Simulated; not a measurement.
# TiMgN2Br2, PBE: a self-consistent calculation at fixed positions

Program: an electronic-structure code (development build), plane waves with its own PAW datasets. The cell is a crystal's, with a point defect. It was generated, and needn't be a real material.

## Input

Lengths are in Å, energies in eV and positions fractional. Keys for the starting density, mixing and convergence are left out.

```yaml
crystal:
  lattice:
    - [4.031915, -0.006451, 0.017871]
    - [-0.005502, 3.354548, 0.017706]
    - [0.037918, 0.044052, 8.37974]
  atoms:
    - { symbol: Ti, position: [0.015745, 0.517088, 0.074949] }
    - { symbol: Mg, position: [0.489504, 0.989992, 0.919723] }
    - { symbol: "N", position: [0.982016, 0.965947, 0.945361] }
    - { symbol: "N", position: [0.491535, 0.552544, 0.055266] }
    - { symbol: Br, position: [0.018359, 0.013229, 0.332821] }
    - { symbol: Br, position: [0.492968, 0.493204, 0.685371] }
kpoints:
  mp_grid: { grid: [5, 5, 2], shift: [0.0, 0.5, 0.5] }
magnetization:
  spin_polarized: false
scf:
  occupations: { method: fermi_dirac }
  lower_state_search: "off"
hamiltonian:
  pseudopotentials: { kind: paw }
  xc: pbe
basis:
  ecutwfc: 420
```

## Result

- Free energy: -10760.2625 eV per cell, -1793.3771 eV per atom (its zero depends on the PAW datasets)
- Energy extrapolated to zero smearing: -10760.1418 eV per cell
- Valence electrons: 46
- k-points at the start of the run: 25
- Spin: not polarised

Electrons near each atom are the smooth valence density's integral over a sphere (radii in Å: Ti 1.40, Mg 1.40, N 1.02, Br 1.40). The spheres may overlap, only waves up to 11 Å⁻¹ are summed, and the values aren't ionic charges.

| Atom | Electrons |
|---|---|
| Ti 1 | 11.61 |
| Mg 2 | 10.05 |
| N 3 | 4.88 |
| N 4 | 4.85 |
| Br 5 | 5.98 |
| Br 6 | 6.01 |

Long-wave Fourier components of the smooth valence density, as its integral over the cell times exp(-iG·r), in electrons:

| h k l | d, Å | Re | Im |
|---|---|---|---|
| 0 0 1 | 8.379 | 21.4 | -0.15 |
| 0 0 2 | 4.190 | 10.7 | 0.21 |
| 1 0 0 | 4.032 | 0.67 | -1.84 |
| 1 0 1 | 3.646 | -0.36 | -12.2 |
| 1 0 -1 | 3.620 | 0.80 | 10.7 |
| 0 1 0 | 3.354 | -0.23 | 2.92 |
| 0 1 1 | 3.126 | -0.26 | 6.75 |
| 0 1 -1 | 3.103 | -0.61 | -0.53 |
| 1 0 2 | 2.918 | 0.53 | -3.48 |
| 1 0 -2 | 2.892 | 1.26 | 2.95 |
| 0 0 3 | 2.793 | 9.63 | -0.72 |
| 0 1 2 | 2.632 | 0.77 | 20.0 |
| 0 1 -2 | 2.605 | -0.25 | -15.6 |
| 1 -1 0 | 2.583 | -3.15 | 0.69 |

This state isn't known to be the ground state.
